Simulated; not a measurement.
# H3Be3Cs8, PBE: a self-consistent calculation at fixed positions

Program: an electronic-structure code (development build), plane waves with its own PAW datasets. The system is an isolated atom, molecule or cluster in a periodic box.

## Input

Lengths are in Å, energies in eV and positions fractional. Keys for the starting density, mixing and convergence are left out.

```yaml
crystal:
  lattice:
    - [18.215647, 0.0, 0.0]
    - [0.0, 18.215647, 0.0]
    - [0.0, 0.0, 18.215647]
  atoms:
    - { symbol: H, position: [0.5, 0.5, 0.5] }
    - { symbol: Be, position: [0.442910874, 0.5, 0.550061646] }
    - { symbol: Cs, position: [0.559756545, 0.337065905, 0.553175136] }
    - { symbol: Cs, position: [0.529279633, 0.5, 0.332772801] }
    - { symbol: H, position: [0.416178959, 0.565597267, 0.577181784] }
    - { symbol: Cs, position: [0.559756545, 0.662934095, 0.553175136] }
    - { symbol: Cs, position: [0.249470746, 0.5, 0.332772801] }
    - { symbol: Cs, position: [0.279947658, 0.662934095, 0.553175136] }
    - { symbol: H, position: [0.416178959, 0.434402733, 0.577181784] }
    - { symbol: Cs, position: [0.396407056, 0.5, 0.742442569] }
    - { symbol: Cs, position: [0.279947658, 0.337065905, 0.553175136] }
    - { symbol: Cs, position: [0.676215943, 0.5, 0.742442569] }
    - { symbol: Be, position: [0.646125305, 0.662934095, 0.335886291] }
    - { symbol: Be, position: [0.722719761, 0.5, 0.550061646] }
kpoints:
  mp_grid: { grid: [1, 1, 1], shift: [0.0, 0.0, 0.0] }
magnetization:
  spin_polarized: false
scf:
  occupations: { method: fermi_dirac }
  lower_state_search: "off"
hamiltonian:
  pseudopotentials: { kind: paw }
  xc: pbe
basis:
  ecutwfc: 420
```

## Result

- Free energy: -45683.7761 eV per cell, -3263.1269 eV per atom (its zero depends on the PAW datasets)
- Energy extrapolated to zero smearing: -45683.5062 eV per cell
- Valence electrons: 81
- k-points at the start of the run: 1
- Spin: not polarised

Electrons near each atom are the smooth valence density's integral over a sphere (radii in Å: H 0.66, Be 1.31, Cs 1.40). The spheres may overlap, only waves up to 11 Å⁻¹ are summed, and the values aren't ionic charges.

| Atom | Electrons |
|---|---|
| H 1 | 0.70 |
| Be 2 | 2.33 |
| Cs 3 | 6.66 |
| Cs 4 | 6.66 |
| H 5 | 0.70 |
| Cs 6 | 6.66 |
| Cs 7 | 6.65 |
| Cs 8 | 6.66 |
| H 9 | 0.70 |
| Cs 10 | 6.66 |
| Cs 11 | 6.66 |
| Cs 12 | 6.66 |
| Be 13 | 1.10 |
| Be 14 | 1.11 |

Long-wave Fourier components of the smooth valence density, as its integral over the cell times exp(-iG·r), in electrons:

| h k l | d, Å | Re | Im |
|---|---|---|---|
| 0 0 1 | 18.216 | -49.7 | 14.0 |
| 0 1 0 | 18.216 | -60.4 | 1.76 |
| 1 0 0 | 18.216 | -44.7 | -13.3 |
| 0 1 1 | 12.880 | 34.0 | -10.0 |
| 0 1 -1 | 12.880 | 31.0 | 8.32 |
| 1 0 1 | 12.880 | 23.8 | 1.92 |
| 1 0 -1 | 12.880 | 30.7 | 21.6 |
| 1 1 0 | 12.880 | 32.1 | 7.58 |
| 1 -1 0 | 12.880 | 34.9 | 9.59 |
| 1 1 1 | 10.517 | -12.6 | 1.52 |
| 1 1 -1 | 10.517 | -21.9 | -15.1 |
| 1 -1 1 | 10.517 | -12.2 | -1.77 |
| 1 -1 -1 | 10.517 | -25.0 | -13.7 |
| 0 0 2 | 9.108 | 5.32 | -9.41 |

This state isn't known to be the ground state.
